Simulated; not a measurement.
# YBRh3, PBEsol: a self-consistent calculation at fixed positions

Program: an electronic-structure code (development build), plane waves with its own PAW datasets. The cell is a known structure type with other elements put in, at an estimated volume. It was generated, and needn't be a real material.

## Input

Lengths are in Å, energies in eV and positions fractional. Keys for the starting density, mixing and convergence are left out.

```yaml
crystal:
  lattice:
    - [4.047711, 0.0, 0.0]
    - [0.0, 4.047711, 0.0]
    - [0.0, 0.0, 4.047711]
  atoms:
    - { symbol: "Y", position: [0.0, 0.0, 0.0] }
    - { symbol: B, position: [0.5, 0.5, 0.5] }
    - { symbol: Rh, position: [0.0, 0.5, 0.5] }
    - { symbol: Rh, position: [0.5, 0.0, 0.5] }
    - { symbol: Rh, position: [0.5, 0.5, 0.0] }
kpoints:
  mp_grid: { grid: [5, 5, 5], shift: [0.0, 0.0, 0.0] }
magnetization:
  spin_polarized: false
scf:
  occupations: { method: gaussian, width: 0.0893 }
  lower_state_search: "off"
hamiltonian:
  pseudopotentials: { kind: paw }
  xc: pbesol
basis:
  ecutwfc: 420
```

## Result

- Free energy: -22967.6236 eV per cell, -4593.5247 eV per atom (its zero depends on the PAW datasets)
- Energy extrapolated to zero smearing: -22967.6155 eV per cell
- Valence electrons: 65
- k-points at the start of the run: 10
- Spin: not polarised

Electrons near each atom are the smooth valence density's integral over a sphere (radii in Å: Y 1.40, B 1.15, Rh 1.40). The spheres may overlap, only waves up to 11 Å⁻¹ are summed, and the values aren't ionic charges.

| Atom | Electrons |
|---|---|
| Y 1 | 9.19 |
| B 2 | 3.81 |
| Rh 3 | 16.72 |
| Rh 4 | 16.72 |
| Rh 5 | 16.72 |

Long-wave Fourier components of the smooth valence density, as its integral over the cell times exp(-iG·r), in electrons:

| h k l | d, Å | Re | Im |
|---|---|---|---|
| 0 0 1 | 4.048 | -7.90 | 0.00 |
| 0 1 0 | 4.048 | -7.90 | 0.00 |
| 1 0 0 | 4.048 | -7.90 | 0.00 |
| 0 1 1 | 2.862 | -4.05 | 0.00 |
| 0 1 -1 | 2.862 | -4.05 | 0.00 |
| 1 0 1 | 2.862 | -4.05 | 0.00 |
| 1 0 -1 | 2.862 | -4.05 | 0.00 |
| 1 1 0 | 2.862 | -4.05 | 0.00 |
| 1 -1 0 | 2.862 | -4.05 | 0.00 |
| 1 1 1 | 2.337 | 27.6 | 0.00 |
| 1 1 -1 | 2.337 | 27.6 | 0.00 |
| 1 -1 1 | 2.337 | 27.6 | 0.00 |
| 1 -1 -1 | 2.337 | 27.6 | 0.00 |
| 0 0 2 | 2.024 | 23.7 | 0.00 |

This state isn't known to be the ground state.
